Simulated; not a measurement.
# Pb2Ti2O6, PBE +U: a self-consistent calculation at fixed positions

Program: an electronic-structure code (development build), plane waves with its own PAW datasets. The cell matches entry 9011191 of the Crystallography Open Database, at 1.050 times its volume per atom.

## Input

Lengths are in Å, energies in eV and positions fractional. Keys for the starting density, mixing and convergence are left out.

```yaml
crystal:
  lattice:
    - [7.92569666, 0.0, 0.0]
    - [0.0, 3.96284833, 0.0]
    - [0.0, 0.0, 4.23523698]
  atoms:
    - { symbol: Pb, position: [0.0, 0.0, 0.0] }
    - { symbol: Pb, position: [0.5, 0.0, 0.0] }
    - { symbol: Ti, position: [0.25, 0.5, 0.541] }
    - { symbol: Ti, position: [0.75, 0.5, 0.541] }
    - { symbol: O, position: [0.25, 0.5, 0.1148] }
    - { symbol: O, position: [0.75, 0.5, 0.1148] }
    - { symbol: O, position: [0.25, 0.0, 0.6208] }
    - { symbol: O, position: [0.75, 0.0, 0.6208] }
    - { symbol: O, position: [0.0, 0.5, 0.6208] }
    - { symbol: O, position: [0.5, 0.5, 0.6208] }
kpoints:
  mp_grid: { grid: [3, 5, 4], shift: [0.5, 0.5, 0.0] }
magnetization:
  spin_polarized: true
scf:
  occupations: { method: cold, width: 0.0311 }
hamiltonian:
  pseudopotentials: { kind: paw }
  xc: pbe
  hubbard:
    projectors: all-electron-ortho-atomic
    sites: [{ species: Ti, l: d, u_eff: 4.27 }]
basis:
  ecutwfc: 420
```

## Result

- Free energy: -32217.6716 eV per cell, -3221.7672 eV per atom (its zero depends on the PAW datasets)
- Energy extrapolated to zero smearing: -32217.6716 eV per cell
- Valence electrons: 88
- k-points at the start of the run: 18
- Spin: collinear, with every site's spin moment under 0.01 μB

Electrons near each atom are the smooth valence density's integral over a sphere (radii in Å: Pb 1.40, Ti 1.40, O 0.95). The spheres may overlap, only waves up to 11 Å⁻¹ are summed, and the values aren't ionic charges.

| Atom | Electrons |
|---|---|
| Pb 1 | 11.81 |
| Pb 2 | 11.81 |
| Ti 3 | 11.64 |
| Ti 4 | 11.64 |
| O 5 | 5.68 |
| O 6 | 5.68 |
| O 7 | 5.70 |
| O 8 | 5.70 |
| O 9 | 5.70 |
| O 10 | 5.70 |

Long-wave Fourier components of the smooth valence density, as its integral over the cell times exp(-iG·r), in electrons:

| h k l | d, Å | Re | Im |
|---|---|---|---|
| 0 0 1 | 4.235 | -4.86 | 11.9 |
| 0 1 0 | 3.963 | -8.54 | 0.00 |
| 2 0 0 | 3.963 | -8.54 | 0.00 |
| 0 1 1 | 2.894 | 21.1 | 2.32 |
| 0 1 -1 | 2.894 | 21.1 | -2.32 |
| 2 0 1 | 2.894 | 21.1 | 2.32 |
| 2 0 -1 | 2.894 | 21.1 | -2.32 |
| 2 1 0 | 2.802 | 18.6 | 0.00 |
| 2 -1 0 | 2.802 | 18.6 | 0.00 |
| 2 1 1 | 2.337 | 16.2 | -12.2 |
| 2 1 -1 | 2.337 | 16.2 | 12.2 |
| 2 -1 1 | 2.337 | 16.2 | -12.2 |
| 2 -1 -1 | 2.337 | 16.2 | 12.2 |
| 0 0 2 | 2.118 | 19.8 | -24.7 |

This state isn't known to be the ground state.
